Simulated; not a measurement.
# Ca2IBr, r2SCAN: a self-consistent calculation at fixed positions

Program: an electronic-structure code (development build), plane waves with its own PAW datasets. The cell is a known structure type with other elements put in, then strained and with its atoms displaced. It was generated, and needn't be a real material.

## Input

Lengths are in Å, energies in eV and positions fractional. Keys for the starting density, mixing and convergence are left out.

```yaml
crystal:
  lattice:
    - [4.403332, -0.005385, -0.014767]
    - [-2.20633, 3.802995, 0.002917]
    - [-2.228563, 1.26061, 7.592753]
  atoms:
    - { symbol: Ca, position: [0.255474, 0.757964, 0.688165] }
    - { symbol: Ca, position: [0.805649, 0.271547, 0.306323] }
    - { symbol: I, position: [0.97654, 0.017556, 0.004399] }
    - { symbol: Br, position: [0.487368, 0.551619, 0.497624] }
kpoints:
  mp_grid: { grid: [5, 5, 3], shift: [0.0, 0.5, 0.5] }
magnetization:
  spin_polarized: false
scf:
  occupations: { method: methfessel_paxton, width: 0.0113 }
  lower_state_search: "off"
hamiltonian:
  pseudopotentials: { kind: paw }
  xc: r2scan
basis:
  ecutwfc: 500
```

## Result

- Free energy: -13968.7368 eV per cell, -3492.1842 eV per atom (its zero depends on the PAW datasets)
- Energy extrapolated to zero smearing: -13968.7368 eV per cell
- Valence electrons: 44
- k-points at the start of the run: 38
- Spin: not polarised

Electrons near each atom are the smooth valence density's integral over a sphere (radii in Å: Ca 1.40, I 1.40, Br 1.40). The spheres may overlap, only waves up to 11 Å⁻¹ are summed, and the values aren't ionic charges.

| Atom | Electrons |
|---|---|
| Ca 1 | 8.49 |
| Ca 2 | 8.47 |
| I 3 | 15.12 |
| Br 4 | 6.24 |

Long-wave Fourier components of the smooth valence density, as its integral over the cell times exp(-iG·r), in electrons:

| h k l | d, Å | Re | Im |
|---|---|---|---|
| 0 0 1 | 7.587 | 2.87 | -0.63 |
| 0 0 2 | 3.793 | 6.40 | -0.91 |
| 1 -1 -1 | 3.764 | 11.3 | 1.50 |
| 0 1 0 | 3.750 | 7.72 | -0.04 |
| 1 0 0 | 3.750 | 10.1 | 1.07 |
| 1 0 -1 | 3.617 | 3.03 | 4.93 |
| 1 -1 0 | 3.611 | 2.07 | 5.82 |
| 0 1 1 | 3.602 | 3.48 | -1.88 |
| 1 -1 -2 | 3.175 | 22.3 | 3.09 |
| 0 1 -1 | 3.164 | 24.4 | -3.10 |
| 1 0 1 | 3.153 | 23.3 | -0.21 |
| 1 0 -2 | 2.930 | 12.8 | 0.46 |
| 1 -1 1 | 2.917 | 12.2 | 0.63 |
| 0 1 2 | 2.914 | 14.8 | -1.24 |

This state isn't known to be the ground state.
